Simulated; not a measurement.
# Mo2Cl10, PBE: a self-consistent calculation at fixed positions

Program: an electronic-structure code (development build), plane waves with its own PAW datasets. The cell is strained, with displaced atoms. It was generated, and needn't be a real material.

## Input

Lengths are in Å, energies in eV and positions fractional. Keys for the starting density, mixing and convergence are left out.

```yaml
crystal:
  lattice:
    - [3.83072, -0.911427, 5.190447]
    - [-2.980499, 8.783762, 0.051091]
    - [-3.0008, -0.906026, 5.298204]
  atoms:
    - { symbol: Mo, position: [0.702414, 0.706421, 0.903662] }
    - { symbol: Mo, position: [0.273142, 0.276682, 0.114817] }
    - { symbol: Cl, position: [0.290548, 0.532937, 0.288458] }
    - { symbol: Cl, position: [0.668708, 0.437666, 0.762421] }
    - { symbol: Cl, position: [0.886068, 0.648251, 0.099194] }
    - { symbol: Cl, position: [0.145684, 0.369794, 0.859025] }
    - { symbol: Cl, position: [0.511036, 0.744555, 0.692918] }
    - { symbol: Cl, position: [0.500655, 0.247045, 0.30155] }
    - { symbol: Cl, position: [0.076029, 0.827947, 0.57711] }
    - { symbol: Cl, position: [0.941552, 0.167767, 0.410725] }
    - { symbol: Cl, position: [0.7031, 0.951763, 0.052321] }
    - { symbol: Cl, position: [0.307513, 0.065511, 0.946499] }
kpoints:
  mp_grid: { grid: [3, 2, 4], shift: [0.5, 0.0, 0.5] }
magnetization:
  spin_polarized: false
scf:
  occupations: { method: fermi_dirac }
  lower_state_search: "off"
hamiltonian:
  pseudopotentials: { kind: paw }
  xc: pbe
basis:
  ecutwfc: 420
```

## Result

- Free energy: -20715.6683 eV per cell, -1726.3057 eV per atom (its zero depends on the PAW datasets)
- Energy extrapolated to zero smearing: -20715.4665 eV per cell
- Valence electrons: 98
- k-points at the start of the run: 12
- Spin: not polarised

Electrons near each atom are the smooth valence density's integral over a sphere (radii in Å: Mo 1.40, Cl 1.28). The spheres may overlap, only waves up to 11 Å⁻¹ are summed, and the values aren't ionic charges.

| Atom | Electrons |
|---|---|
| Mo 1 | 12.62 |
| Mo 2 | 12.90 |
| Cl 3 | 6.17 |
| Cl 4 | 6.21 |
| Cl 5 | 6.26 |
| Cl 6 | 6.19 |
| Cl 7 | 6.22 |
| Cl 8 | 6.20 |
| Cl 9 | 6.19 |
| Cl 10 | 6.36 |
| Cl 11 | 6.12 |
| Cl 12 | 6.19 |

Long-wave Fourier components of the smooth valence density, as the integral over the cell of the density times exp(-iG·r), in electrons:

| h k l | d, Å | Re | Im |
|---|---|---|---|
| 0 1 0 | 8.653 | -7.91 | -1.51 |
| 1 -1 0 | 5.667 | 26.9 | 0.39 |
| 1 0 0 | 5.518 | -6.09 | -1.77 |
| 0 0 1 | 5.496 | 22.2 | -0.19 |
| 1 0 1 | 5.251 | -19.0 | 0.56 |
| 0 1 1 | 5.071 | -20.6 | -1.73 |
| 1 -1 1 | 4.871 | 19.0 | -1.84 |
| 0 2 0 | 4.327 | -19.4 | -1.53 |
| 0 1 -1 | 4.302 | 14.1 | 1.79 |
| 1 -2 0 | 4.221 | -4.99 | -0.02 |
| 1 1 1 | 4.184 | -12.2 | 0.36 |
| 1 1 0 | 4.041 | -19.4 | 0.84 |
| 0 2 1 | 3.743 | -9.24 | -1.33 |
| 1 -2 1 | 3.658 | 9.09 | 1.10 |

This state isn't known to be the ground state.
